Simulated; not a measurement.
# FeSnCu2S4, r2SCAN +U: a self-consistent calculation at fixed positions

Program: an electronic-structure code (development build), plane waves with its own PAW datasets. The cell matches entry 1011151 of the Crystallography Open Database, at 1.040 times its volume per atom.

## Input

Lengths are in Å, energies in eV and positions fractional. Keys for the starting density, mixing and convergence are left out.

```yaml
crystal:
  lattice:
    - [-2.76553673, 2.76553673, 5.43230429]
    - [2.76553673, -2.76553673, 5.43230429]
    - [2.76553673, 2.76553673, -5.43230429]
  atoms:
    - { symbol: Fe, position: [0.0, 0.0, 0.0], spin: 4.0 }
    - { symbol: Sn, position: [0.5, 0.5, 0.0], spin: 0.0 }
    - { symbol: Cu, position: [0.25, 0.75, 0.5], spin: -1.0 }
    - { symbol: Cu, position: [0.75, 0.25, 0.5], spin: 1.0 }
    - { symbol: S, position: [0.377, 0.377, 0.49], spin: 0.0 }
    - { symbol: S, position: [0.623, 0.113, 0.0], spin: 0.0 }
    - { symbol: S, position: [0.887, 0.887, 0.51], spin: 0.0 }
    - { symbol: S, position: [0.113, 0.623, 0.0], spin: 0.0 }
kpoints:
  mp_grid: { grid: [4, 4, 5], shift: [0.0, 0.0, 0.5] }
magnetization:
  spin_polarized: true
scf:
  occupations: { method: fermi_dirac }
hamiltonian:
  pseudopotentials: { kind: paw }
  xc: r2scan
  hubbard:
    projectors: all-electron-ortho-atomic
    sites:
      - { species: Cu, l: d, u_eff: 6.56 }
      - { species: Fe, l: d, u_eff: 4.78 }
basis:
  ecutwfc: 500
```

## Result

- Free energy: -27411.9149 eV per cell, -3426.4894 eV per atom (its zero depends on the PAW datasets)
- Energy extrapolated to zero smearing: -27411.9148 eV per cell
- Valence electrons: 92
- k-points at the start of the run: 42
- Spin: collinear
- Total spin moment of the cell: about 4.0 μB

Electrons near each atom are the smooth valence density's integral over a sphere (radii in Å: Fe 1.40, Sn 1.40, Cu 1.40, S 1.32). The spheres may overlap, only waves up to 11 Å⁻¹ are summed, and the values aren't ionic charges. The spin moments are the program's own, from other spheres that don't overlap.

| Atom | Electrons | Spin moment, μB |
|---|---|---|
| Fe 1 | 15.16 | 3.56 |
| Sn 2 | 12.25 | 0.00 |
| Cu 3 | 18.69 | 0.01 |
| Cu 4 | 18.69 | 0.01 |
| S 5 | 5.44 | 0.02 |
| S 6 | 5.45 | 0.02 |
| S 7 | 5.44 | 0.02 |
| S 8 | 5.45 | 0.02 |

Long-wave Fourier components of the smooth valence density, as its integral over the cell times exp(-iG·r), in electrons:

| h k l | d, Å | Re | Im |
|---|---|---|---|
| 1 1 -1 | 5.432 | -11.0 | 0.00 |
| 0 1 0 | 4.929 | 3.18 | 0.00 |
| 0 1 -1 | 4.929 | 3.16 | 0.00 |
| 1 0 0 | 4.929 | 3.16 | 0.00 |
| 1 0 -1 | 4.929 | 3.18 | 0.00 |
| 0 0 1 | 3.911 | -9.88 | 0.00 |
| 1 -1 0 | 3.911 | -9.88 | 0.00 |
| 2 0 -1 | 3.174 | 50.0 | -11.6 |
| 0 2 -1 | 3.174 | 50.0 | -11.6 |
| 1 1 0 | 3.174 | 50.0 | 11.6 |
| 1 1 -2 | 3.174 | 50.0 | 11.6 |
| 1 2 -2 | 3.030 | 2.94 | 0.00 |
| 1 2 -1 | 3.030 | 2.98 | 0.00 |
| 2 1 -2 | 3.030 | 2.98 | 0.00 |

This state isn't known to be the ground state.
